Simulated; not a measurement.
# La2Si2, a composed functional: a self-consistent calculation at fixed positions

Program: an electronic-structure code (development build), plane waves with its own PAW datasets. The cell is a known structure type with other elements put in, at an estimated volume. It was generated, and needn't be a real material.

## Input

Lengths are in Å, energies in eV and positions fractional. Keys for the starting density, mixing and convergence are left out.

```yaml
crystal:
  lattice:
    - [4.309376, 0.0, 0.0]
    - [2.154688, -5.67695, 0.0]
    - [0.0, 0.0, -4.291058]
  atoms:
    - { symbol: La, position: [0.6456, 0.7088, 0.75] }
    - { symbol: La, position: [0.3544, 0.2912, 0.25] }
    - { symbol: Si, position: [0.9224, 0.1552, 0.75] }
    - { symbol: Si, position: [0.0776, 0.8448, 0.25] }
kpoints:
  mp_grid: { grid: [5, 3, 4], shift: [0.5, 0.0, 0.5] }
magnetization:
  spin_polarized: false
scf:
  occupations: { method: gaussian, width: 0.0113 }
  lower_state_search: "off"
hamiltonian:
  pseudopotentials: { kind: paw }
  xc: { exchange: { rpw86: 0.85, slater: 0.15 }, correlation: lyp }
basis:
  ecutwfc: 420
```

## Result

- Free energy: -13797.1414 eV per cell, -3449.2854 eV per atom (its zero depends on the PAW datasets)
- Energy extrapolated to zero smearing: -13797.1409 eV per cell
- Valence electrons: 30
- k-points at the start of the run: 16
- Spin: not polarised

Electrons near each atom are the smooth valence density's integral over a sphere (radii in Å: La 1.40, Si 1.40). The spheres may overlap, only waves up to 11 Å⁻¹ are summed, and the values aren't ionic charges.

| Atom | Electrons |
|---|---|
| La 1 | 8.25 |
| La 2 | 8.25 |
| Si 3 | 3.28 |
| Si 4 | 3.28 |

Long-wave Fourier components of the smooth valence density, as its integral over the cell times exp(-iG·r), in electrons:

| h k l | d, Å | Re | Im |
|---|---|---|---|
| 0 1 0 | 5.677 | -0.82 | 0.00 |
| 1 0 0 | 4.029 | -3.74 | 0.00 |
| 1 1 0 | 4.029 | -3.73 | 0.00 |
| 0 1 1 | 3.423 | -6.77 | 0.00 |
| 0 1 -1 | 3.423 | 6.77 | 0.00 |
| 1 0 1 | 2.937 | -7.09 | 0.00 |
| 1 0 -1 | 2.937 | 7.09 | 0.00 |
| 1 1 1 | 2.937 | 7.09 | 0.00 |
| 1 1 -1 | 2.937 | -7.09 | 0.00 |
| 1 2 0 | 2.844 | 6.75 | 0.00 |
| 1 -1 0 | 2.844 | 6.73 | 0.00 |
| 0 2 0 | 2.838 | -7.27 | 0.00 |
| 1 2 1 | 2.370 | 2.59 | 0.00 |
| 1 2 -1 | 2.370 | -2.59 | 0.00 |

This state isn't known to be the ground state.
